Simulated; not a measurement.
# Ba2YCu3O7, LDA: a self-consistent calculation at fixed positions

Program: an electronic-structure code (development build), plane waves with its own PAW datasets. The cell is a slab in vacuum. It was generated, and needn't be a real material.

## Input

Lengths are in Å, energies in eV and positions fractional. Keys for the starting density, mixing and convergence are left out.

```yaml
crystal:
  lattice:
    - [11.573783, 0.0, 0.0]
    - [0.190145, -3.770082, 0.0]
    - [0.0, 0.0, 20.11680838]
  atoms:
    - { symbol: Ba, position: [0.182024, 0.516569, 0.44920986] }
    - { symbol: Ba, position: [0.823989, 0.493371, 0.44949645] }
    - { symbol: "Y", position: [0.500939, 0.513711, 0.45040321] }
    - { symbol: Cu, position: [0.008728, 0.042943, 0.55079014] }
    - { symbol: Cu, position: [0.356368, 0.013919, 0.54860208] }
    - { symbol: Cu, position: [0.638598, 0.028463, 0.54789016] }
    - { symbol: O, position: [0.166303, 0.031304, 0.54766044] }
    - { symbol: O, position: [0.828185, 0.033686, 0.54771427] }
    - { symbol: O, position: [0.382894, 0.978664, 0.45159429] }
    - { symbol: O, position: [0.627696, 0.992564, 0.45531914] }
    - { symbol: O, position: [0.383992, 0.520688, 0.54940346] }
    - { symbol: O, position: [0.62437, 0.511252, 0.54893643] }
    - { symbol: O, position: [0.015971, 0.48595, 0.54956267] }
kpoints:
  mp_grid: { grid: [2, 5, 1], shift: [0.5, 0.5, 0.0] }
magnetization:
  spin_polarized: false
scf:
  occupations: { method: fermi_dirac }
hamiltonian:
  pseudopotentials: { kind: paw }
  xc: lda
basis:
  ecutwfc: 420
efield:
  axis: 3
  dipole_correction: true
```

## Result

- Free energy: -38854.7780 eV per cell, -2988.8291 eV per atom (its zero depends on the PAW datasets)
- Energy extrapolated to zero smearing: -38854.6263 eV per cell
- Valence electrons: 130
- k-points at the start of the run: 5
- Spin: not polarised

Electrons near each atom are the smooth valence density's integral over a sphere (radii in Å: Ba 1.40, Y 1.40, Cu 1.40, O 0.95). The spheres may overlap, only waves up to 11 Å⁻¹ are summed, and the values aren't ionic charges.

| Atom | Electrons |
|---|---|
| Ba 1 | 7.34 |
| Ba 2 | 7.35 |
| Y 3 | 8.95 |
| Cu 4 | 19.52 |
| Cu 5 | 18.86 |
| Cu 6 | 19.10 |
| O 7 | 5.50 |
| O 8 | 5.43 |
| O 9 | 5.61 |
| O 10 | 5.60 |
| O 11 | 5.54 |
| O 12 | 5.56 |
| O 13 | 5.59 |

Long-wave Fourier components of the smooth valence density, as its integral over the cell times exp(-iG·r), in electrons:

| h k l | d, Å | Re | Im |
|---|---|---|---|
| 0 0 1 | 20.117 | -122 | 13.6 |
| 1 0 0 | 11.559 | -12.8 | -1.44 |
| 0 0 2 | 10.058 | 102 | -26.3 |
| 1 0 1 | 10.022 | 12.8 | 4.22 |
| 1 0 -1 | 10.022 | 11.8 | -1.62 |
| 1 0 2 | 7.588 | -11.8 | -6.42 |
| 1 0 -2 | 7.588 | -9.84 | 4.60 |
| 0 0 3 | 6.706 | -71.4 | 36.7 |
| 1 0 3 | 5.800 | 9.76 | 7.76 |
| 1 0 -3 | 5.800 | 7.08 | -7.04 |
| 2 0 0 | 5.779 | 10.4 | -3.20 |
| 2 0 1 | 5.555 | -8.66 | 6.54 |
| 2 0 -1 | 5.555 | -11.0 | -0.35 |
| 0 0 4 | 5.029 | 37.1 | -43.4 |

This state isn't known to be the ground state.
